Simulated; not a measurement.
# Lu4Ge4Fe4, PBE +U: a self-consistent calculation at fixed positions

Program: an electronic-structure code (development build), plane waves with its own PAW datasets. The cell is a known structure type with other elements put in, then strained and with its atoms displaced. It was generated, and needn't be a real material.

## Input

Lengths are in Å, energies in eV and positions fractional. Keys for the starting density, mixing and convergence are left out.

```yaml
crystal:
  lattice:
    - [6.867277, 0.003264, -0.025689]
    - [0.001896, 3.988333, -0.023031]
    - [-0.029527, -0.045567, 7.896707]
  atoms:
    - { symbol: Lu, position: [0.042288, 0.25534, 0.70395] }
    - { symbol: Lu, position: [0.477207, 0.723434, 0.173549] }
    - { symbol: Lu, position: [0.53679, 0.289636, 0.859389] }
    - { symbol: Lu, position: [0.947847, 0.637942, 0.373816] }
    - { symbol: Ge, position: [0.324945, 0.266968, 0.362355] }
    - { symbol: Ge, position: [0.232506, 0.754384, 0.90754] }
    - { symbol: Ge, position: [0.7451, 0.282618, 0.093643] }
    - { symbol: Ge, position: [0.715794, 0.706379, 0.614847] }
    - { symbol: Fe, position: [0.133358, 0.30504, 0.06682] }
    - { symbol: Fe, position: [0.414207, 0.745797, 0.572072] }
    - { symbol: Fe, position: [0.67467, 0.240299, 0.447413] }
    - { symbol: Fe, position: [0.91498, 0.736113, 0.955321] }
kpoints:
  mp_grid: { grid: [3, 5, 3], shift: [0.0, 0.0, 0.5] }
magnetization:
  spin_polarized: false
scf:
  occupations: { method: fermi_dirac }
  lower_state_search: "off"
hamiltonian:
  pseudopotentials: { kind: paw }
  xc: pbe
  hubbard:
    projectors: all-electron-ortho-atomic
    sites: [{ species: Fe, l: d, u_eff: 6.89 }]
basis:
  ecutwfc: 420
```

## Result

- Free energy: -94009.2990 eV per cell, -7834.1082 eV per atom (its zero depends on the PAW datasets)
- Energy extrapolated to zero smearing: -94009.2041 eV per cell
- Valence electrons: 220
- k-points at the start of the run: 23
- Spin: not polarised

Electrons near each atom are the smooth valence density's integral over a sphere (radii in Å: Lu 1.40, Ge 1.40, Fe 1.40). The spheres may overlap, only waves up to 11 Å⁻¹ are summed, and the values aren't ionic charges.

| Atom | Electrons |
|---|---|
| Lu 1 | 22.86 |
| Lu 2 | 23.16 |
| Lu 3 | 23.11 |
| Lu 4 | 23.05 |
| Ge 5 | 13.13 |
| Ge 6 | 13.52 |
| Ge 7 | 13.45 |
| Ge 8 | 13.63 |
| Fe 9 | 15.77 |
| Fe 10 | 15.76 |
| Fe 11 | 15.86 |
| Fe 12 | 15.81 |

Eigenvalues of the Hubbard occupation matrices (for one spin):

- Fe 9 3d: 0.08 0.63 0.90 0.92 0.94
- Fe 10 3d: 0.05 0.69 0.88 0.92 0.95
- Fe 11 3d: 0.09 0.69 0.84 0.92 0.94
- Fe 12 3d: 0.08 0.57 0.92 0.94 0.95

Long-wave Fourier components of the smooth valence density, as its integral over the cell times exp(-iG·r), in electrons:

| h k l | d, Å | Re | Im |
|---|---|---|---|
| 0 0 1 | 7.896 | 6.56 | 1.40 |
| 1 0 0 | 6.867 | -5.61 | 6.64 |
| 1 0 -1 | 5.201 | -1.80 | -19.4 |
| 1 0 1 | 5.163 | 2.37 | -3.67 |
| 0 1 0 | 3.988 | -33.0 | -3.77 |
| 0 0 2 | 3.948 | 14.9 | 6.97 |
| 0 1 -1 | 3.576 | -14.1 | -15.2 |
| 0 1 1 | 3.543 | 14.6 | 2.01 |
| 1 1 0 | 3.450 | -5.74 | -8.42 |
| 1 -1 0 | 3.447 | -8.41 | -1.86 |
| 1 0 -2 | 3.434 | 1.46 | 2.89 |
| 2 0 0 | 3.434 | 31.8 | -0.54 |
| 1 0 2 | 3.412 | 4.87 | 19.9 |
| 1 1 -1 | 3.178 | 13.2 | -1.55 |

This state isn't known to be the ground state.
